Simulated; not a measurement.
# Rh3V, PBE: a self-consistent calculation at fixed positions

Program: an electronic-structure code (development build), plane waves with its own PAW datasets. The cell is a known structure type with other elements put in, then strained and with its atoms displaced. It was generated, and needn't be a real material.

## Input

Lengths are in Å, energies in eV and positions fractional. Keys for the starting density, mixing and convergence are left out.

```yaml
crystal:
  lattice:
    - [3.803341, -0.003015, -0.000976]
    - [-0.003015, 3.765825, 0.034677]
    - [-0.000976, 0.034677, 3.738505]
  atoms:
    - { symbol: Rh, position: [0.980149, 0.481341, 0.458579] }
    - { symbol: Rh, position: [0.564083, 0.987974, 0.423338] }
    - { symbol: Rh, position: [0.432106, 0.531653, 0.055284] }
    - { symbol: V, position: [0.065671, 0.002228, 0.957785] }
kpoints:
  mp_grid: { grid: [5, 5, 5], shift: [0.0, 0.5, 0.5] }
magnetization:
  spin_polarized: false
scf:
  occupations: { method: gaussian, width: 0.0107 }
  lower_state_search: "off"
hamiltonian:
  pseudopotentials: { kind: paw }
  xc: pbe
basis:
  ecutwfc: 420
```

## Result

- Free energy: -22119.8146 eV per cell, -5529.9536 eV per atom (its zero depends on the PAW datasets)
- Energy extrapolated to zero smearing: -22119.8144 eV per cell
- Valence electrons: 64
- k-points at the start of the run: 63
- Spin: not polarised

Electrons near each atom are the smooth valence density's integral over a sphere (radii in Å: Rh 1.40, V 1.40). The spheres may overlap, only waves up to 11 Å⁻¹ are summed, and the values aren't ionic charges.

| Atom | Electrons |
|---|---|
| Rh 1 | 16.77 |
| Rh 2 | 16.82 |
| Rh 3 | 16.98 |
| V 4 | 12.65 |

Long-wave Fourier components of the smooth valence density, as the integral over the cell of the density times exp(-iG·r), in electrons:

| h k l | d, Å | Re | Im |
|---|---|---|---|
| 1 0 0 | 3.803 | -1.71 | -2.61 |
| 0 1 0 | 3.765 | -2.62 | 1.82 |
| 0 0 1 | 3.738 | -2.14 | -10.7 |
| 1 -1 0 | 2.678 | -3.40 | 7.08 |
| 0 1 1 | 2.678 | -0.08 | 5.34 |
| 1 1 0 | 2.674 | -2.19 | -0.18 |
| 1 0 -1 | 2.667 | -4.37 | -17.6 |
| 1 0 1 | 2.665 | -1.37 | -4.77 |
| 0 1 -1 | 2.629 | -1.47 | -1.03 |
| 1 -1 -1 | 2.191 | 20.8 | -5.70 |
| 1 1 1 | 2.188 | 27.8 | 2.90 |
| 1 -1 1 | 2.163 | 27.9 | 3.22 |
| 1 1 -1 | 2.162 | 23.6 | -5.42 |
| 2 0 0 | 1.902 | 17.8 | -2.19 |

This state isn't known to be the ground state.
